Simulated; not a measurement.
# Ca3HAs, r2SCAN: a self-consistent calculation at fixed positions

Program: an electronic-structure code (development build), plane waves with its own PAW datasets. The cell is a known structure type with other elements put in, at an estimated volume. It was generated, and needn't be a real material.

## Input

Lengths are in Å, energies in eV and positions fractional. Keys for the starting density, mixing and convergence are left out.

```yaml
crystal:
  lattice:
    - [4.807055, 0.0, 0.0]
    - [0.0, 4.807055, 0.0]
    - [0.0, 0.0, 4.807055]
  atoms:
    - { symbol: Ca, position: [0.0, 0.5, 0.5] }
    - { symbol: Ca, position: [0.5, 0.0, 0.5] }
    - { symbol: Ca, position: [0.5, 0.5, 0.0] }
    - { symbol: H, position: [0.5, 0.5, 0.5] }
    - { symbol: As, position: [0.0, 0.0, 0.0] }
kpoints:
  mp_grid: { grid: [4, 4, 4], shift: [0.0, 0.0, 0.0] }
magnetization:
  spin_polarized: false
scf:
  occupations: { method: fermi_dirac }
  lower_state_search: "off"
hamiltonian:
  pseudopotentials: { kind: paw }
  xc: r2scan
basis:
  ecutwfc: 500
```

## Result

- Free energy: -10348.0774 eV per cell, -2069.6155 eV per atom (its zero depends on the PAW datasets)
- Energy extrapolated to zero smearing: -10348.0015 eV per cell
- Valence electrons: 46
- k-points at the start of the run: 10
- Spin: not polarised

Electrons near each atom are the smooth valence density's integral over a sphere (radii in Å: Ca 1.40, H 0.66, As 1.40). The spheres may overlap, only waves up to 11 Å⁻¹ are summed, and the values aren't ionic charges.

| Atom | Electrons |
|---|---|
| Ca 1 | 8.49 |
| Ca 2 | 8.49 |
| Ca 3 | 8.49 |
| H 4 | 0.66 |
| As 5 | 13.93 |

Long-wave Fourier components of the smooth valence density, as its integral over the cell times exp(-iG·r), in electrons:

| h k l | d, Å | Re | Im |
|---|---|---|---|
| 0 0 1 | 4.807 | 4.29 | 0.00 |
| 0 1 0 | 4.807 | 4.29 | 0.00 |
| 1 0 0 | 4.807 | 4.29 | 0.00 |
| 0 1 1 | 3.399 | 5.58 | 0.00 |
| 0 1 -1 | 3.399 | 5.58 | 0.00 |
| 1 0 1 | 3.399 | 5.58 | 0.00 |
| 1 0 -1 | 3.399 | 5.58 | 0.00 |
| 1 1 0 | 3.399 | 5.58 | 0.00 |
| 1 -1 0 | 3.399 | 5.58 | 0.00 |
| 1 1 1 | 2.775 | 24.5 | 0.00 |
| 1 1 -1 | 2.775 | 24.5 | 0.00 |
| 1 -1 1 | 2.775 | 24.5 | 0.00 |
| 1 -1 -1 | 2.775 | 24.5 | 0.00 |
| 0 0 2 | 2.404 | 22.7 | 0.00 |

This state isn't known to be the ground state.
